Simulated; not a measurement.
# Cd2I4, PBE: a self-consistent calculation at fixed positions

Program: an electronic-structure code (development build), plane waves with its own PAW datasets. The cell matches entry 9009138 of the Crystallography Open Database, at 1.043 times its volume per atom.

## Input

Lengths are in Å, energies in eV and positions fractional. Keys for the starting density, mixing and convergence are left out.

```yaml
crystal:
  lattice:
    - [4.299554, 0.0, 0.0]
    - [-2.149777, 3.723525, 0.0]
    - [0.0, 0.0, 13.862005]
  atoms:
    - { symbol: Cd, position: [0.33333, 0.66667, 0.0] }
    - { symbol: Cd, position: [0.66666, 0.33333, 0.5] }
    - { symbol: I, position: [0.33333, 0.66667, 0.375] }
    - { symbol: I, position: [0.66666, 0.33333, 0.875] }
    - { symbol: I, position: [0.0, 0.0, 0.625] }
    - { symbol: I, position: [0.0, 0.0, 0.125] }
kpoints:
  mp_grid: { grid: [5, 5, 2], shift: [0.0, 0.0, 0.5] }
magnetization:
  spin_polarized: false
scf:
  occupations: { method: fermi_dirac, width: 0.0335 }
  lower_state_search: "off"
hamiltonian:
  pseudopotentials: { kind: paw }
  xc: pbe
basis:
  ecutwfc: 420
```

## Result

- Free energy: -46564.0267 eV per cell, -7760.6711 eV per atom (its zero depends on the PAW datasets)
- Energy extrapolated to zero smearing: -46564.0267 eV per cell
- Valence electrons: 108
- k-points at the start of the run: 5
- Spin: not polarised

Electrons near each atom are the smooth valence density's integral over a sphere (radii in Å: Cd 1.40, I 1.40). The spheres may overlap, only waves up to 11 Å⁻¹ are summed, and the values aren't ionic charges.

| Atom | Electrons |
|---|---|
| Cd 1 | 18.54 |
| Cd 2 | 18.54 |
| I 3 | 15.08 |
| I 4 | 15.08 |
| I 5 | 15.07 |
| I 6 | 15.07 |

Long-wave Fourier components of the smooth valence density, as its integral over the cell times exp(-iG·r), in electrons:

| h k l | d, Å | Re | Im |
|---|---|---|---|
| 0 0 2 | 6.931 | 36.5 | 0.00 |
| 0 1 0 | 3.724 | -3.25 | 0.00 |
| 1 0 0 | 3.724 | -3.25 | 0.00 |
| 1 -1 0 | 3.724 | -3.25 | 0.00 |
| 0 1 1 | 3.596 | 14.2 | 11.5 |
| 0 1 -1 | 3.596 | -14.2 | 11.5 |
| 1 0 1 | 3.596 | -14.2 | -11.5 |
| 1 0 -1 | 3.596 | 14.2 | -11.5 |
| 1 -1 1 | 3.596 | 14.2 | 11.5 |
| 1 -1 -1 | 3.596 | -14.2 | 11.5 |
| 0 0 4 | 3.466 | -16.0 | 0.00 |
| 0 1 2 | 3.280 | -14.1 | -32.6 |
| 0 1 -2 | 3.280 | -14.1 | 32.6 |
| 1 0 2 | 3.280 | -14.1 | -32.6 |

This state isn't known to be the ground state.
